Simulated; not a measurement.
# Ba2O5NaOs, r2SCAN: a self-consistent calculation at fixed positions

Program: an electronic-structure code (development build), plane waves with its own PAW datasets. The cell is a crystal's, with a point defect. It was generated, and needn't be a real material.

## Input

Lengths are in Å, energies in eV and positions fractional. Keys for the starting density, mixing and convergence are left out.

```yaml
crystal:
  lattice:
    - [-0.043719, 4.088692, 4.073515]
    - [4.061801, -0.034383, 4.06418]
    - [4.052186, 4.069743, -0.024769]
  atoms:
    - { symbol: Ba, position: [0.226898, 0.221173, 0.292282] }
    - { symbol: Ba, position: [0.717107, 0.785052, 0.779649] }
    - { symbol: O, position: [0.747874, 0.232835, 0.239016] }
    - { symbol: O, position: [0.226171, 0.711836, 0.235998] }
    - { symbol: O, position: [0.179699, 0.746527, 0.781266] }
    - { symbol: O, position: [0.783105, 0.206599, 0.758035] }
    - { symbol: O, position: [0.755811, 0.821671, 0.203105] }
    - { symbol: Na, position: [0.477944, 0.514529, 0.535549] }
    - { symbol: Os, position: [0.003571, 0.98871, 0.002505] }
kpoints:
  mp_grid: { grid: [4, 4, 4], shift: [0.0, 0.0, 0.0] }
magnetization:
  spin_polarized: false
scf:
  occupations: { method: fermi_dirac }
  lower_state_search: "off"
hamiltonian:
  pseudopotentials: { kind: paw }
  xc: r2scan
basis:
  ecutwfc: 500
```

## Result

- Free energy: -27661.0971 eV per cell, -3073.4552 eV per atom (its zero depends on the PAW datasets)
- Energy extrapolated to zero smearing: -27660.9805 eV per cell
- Valence electrons: 75
- k-points at the start of the run: 36
- Spin: not polarised

Electrons near each atom are the smooth valence density's integral over a sphere (radii in Å: Ba 1.40, O 0.95, Na 1.40, Os 1.40). The spheres may overlap, only waves up to 11 Å⁻¹ are summed, and the values aren't ionic charges.

| Atom | Electrons |
|---|---|
| Ba 1 | 7.40 |
| Ba 2 | 7.41 |
| O 3 | 5.67 |
| O 4 | 5.72 |
| O 5 | 5.77 |
| O 6 | 5.76 |
| O 7 | 5.89 |
| Na 8 | 8.75 |
| Os 9 | 16.14 |

Long-wave Fourier components of the smooth valence density, as its integral over the cell times exp(-iG·r), in electrons:

| h k l | d, Å | Re | Im |
|---|---|---|---|
| 1 0 0 | 4.745 | 8.63 | 4.60 |
| 0 1 0 | 4.731 | 9.90 | 6.50 |
| 0 0 1 | 4.716 | 7.94 | -3.71 |
| 1 1 1 | 4.678 | 5.99 | 7.78 |
| 1 0 1 | 4.096 | 13.2 | 2.66 |
| 1 1 0 | 4.081 | 23.8 | 6.91 |
| 0 1 1 | 4.079 | 12.9 | 2.89 |
| 1 -1 0 | 2.909 | 8.26 | 4.83 |
| 1 0 -1 | 2.897 | 17.3 | 3.29 |
| 0 1 -1 | 2.897 | 18.1 | 4.91 |
| 2 1 1 | 2.885 | 16.9 | 3.48 |
| 1 2 1 | 2.873 | 16.3 | 2.82 |
| 1 1 2 | 2.871 | 7.99 | -7.46 |
| 1 -1 1 | 2.478 | 1.31 | -3.17 |

This state isn't known to be the ground state.
